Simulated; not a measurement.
# Bi2Ni2O6, r2SCAN: a self-consistent calculation at fixed positions

Program: an electronic-structure code (development build), plane waves with its own PAW datasets. The cell is a known structure type with other elements put in, at an estimated volume. It was generated, and needn't be a real material.

## Input

Lengths are in Å, energies in eV and positions fractional. Keys for the starting density, mixing and convergence are left out.

```yaml
crystal:
  lattice:
    - [5.54464204, 0.0, 0.0]
    - [-2.77232102, 4.80180898, 0.0]
    - [-2.77232102, 1.60060266, 4.59847857]
  atoms:
    - { symbol: Bi, position: [0.0, 0.0, 0.0] }
    - { symbol: Bi, position: [0.5, 0.5, 0.5] }
    - { symbol: Ni, position: [0.22067, 0.77933, 0.66201] }
    - { symbol: Ni, position: [0.72067, 0.27933, 0.16201] }
    - { symbol: O, position: [0.40026, 0.06504, 0.85768] }
    - { symbol: O, position: [0.93496, 0.47754, 0.85768] }
    - { symbol: O, position: [0.52246, 0.59974, 0.85768] }
    - { symbol: O, position: [0.43496, 0.09974, 0.35768] }
    - { symbol: O, position: [0.02246, 0.56504, 0.35768] }
    - { symbol: O, position: [0.90026, 0.97754, 0.35768] }
kpoints:
  mp_grid: { grid: [4, 4, 4], shift: [0.0, 0.0, 0.5] }
magnetization:
  spin_polarized: false
scf:
  occupations: { method: fermi_dirac }
  lower_state_search: "off"
hamiltonian:
  pseudopotentials: { kind: paw }
  xc: r2scan
basis:
  ecutwfc: 500
```

## Result

- Free energy: -39919.1642 eV per cell, -3991.9164 eV per atom (its zero depends on the PAW datasets)
- Energy extrapolated to zero smearing: -39919.0915 eV per cell
- Valence electrons: 102
- k-points at the start of the run: 10
- Spin: not polarised

Electrons near each atom are the smooth valence density's integral over a sphere (radii in Å: Bi 1.40, Ni 1.38, O 0.95). The spheres may overlap, only waves up to 11 Å⁻¹ are summed, and the values aren't ionic charges.

| Atom | Electrons |
|---|---|
| Bi 1 | 12.62 |
| Bi 2 | 12.62 |
| Ni 3 | 17.98 |
| Ni 4 | 17.98 |
| O 5 | 5.65 |
| O 6 | 5.65 |
| O 7 | 5.65 |
| O 8 | 5.65 |
| O 9 | 5.65 |
| O 10 | 5.65 |

Long-wave Fourier components of the smooth valence density, as the integral over the cell of the density times exp(-iG·r), in electrons:

| h k l | d, Å | Re | Im |
|---|---|---|---|
| 0 1 1 | 3.941 | -14.1 | -17.4 |
| 1 0 -1 | 3.941 | -14.1 | 17.4 |
| 1 -1 0 | 3.941 | -14.1 | -17.4 |
| 0 1 -1 | 2.801 | 29.4 | -11.4 |
| 1 -1 -2 | 2.801 | 29.4 | -11.4 |
| 1 0 1 | 2.801 | 29.4 | 11.4 |
| 1 1 0 | 2.772 | 30.8 | 0.00 |
| 1 -2 -1 | 2.772 | 30.8 | 0.00 |
| 2 -1 -1 | 2.772 | 30.8 | 0.00 |
| 1 1 1 | 2.374 | 8.32 | -6.64 |
| 1 1 -1 | 2.374 | -8.32 | -6.64 |
| 1 -2 0 | 2.374 | 8.32 | -6.64 |
| 1 -2 -2 | 2.374 | -8.32 | -6.64 |
| 2 -1 0 | 2.374 | -8.32 | 6.64 |

This state isn't known to be the ground state. Spin polarisation was switched off, and a magnetic state may lie much lower.
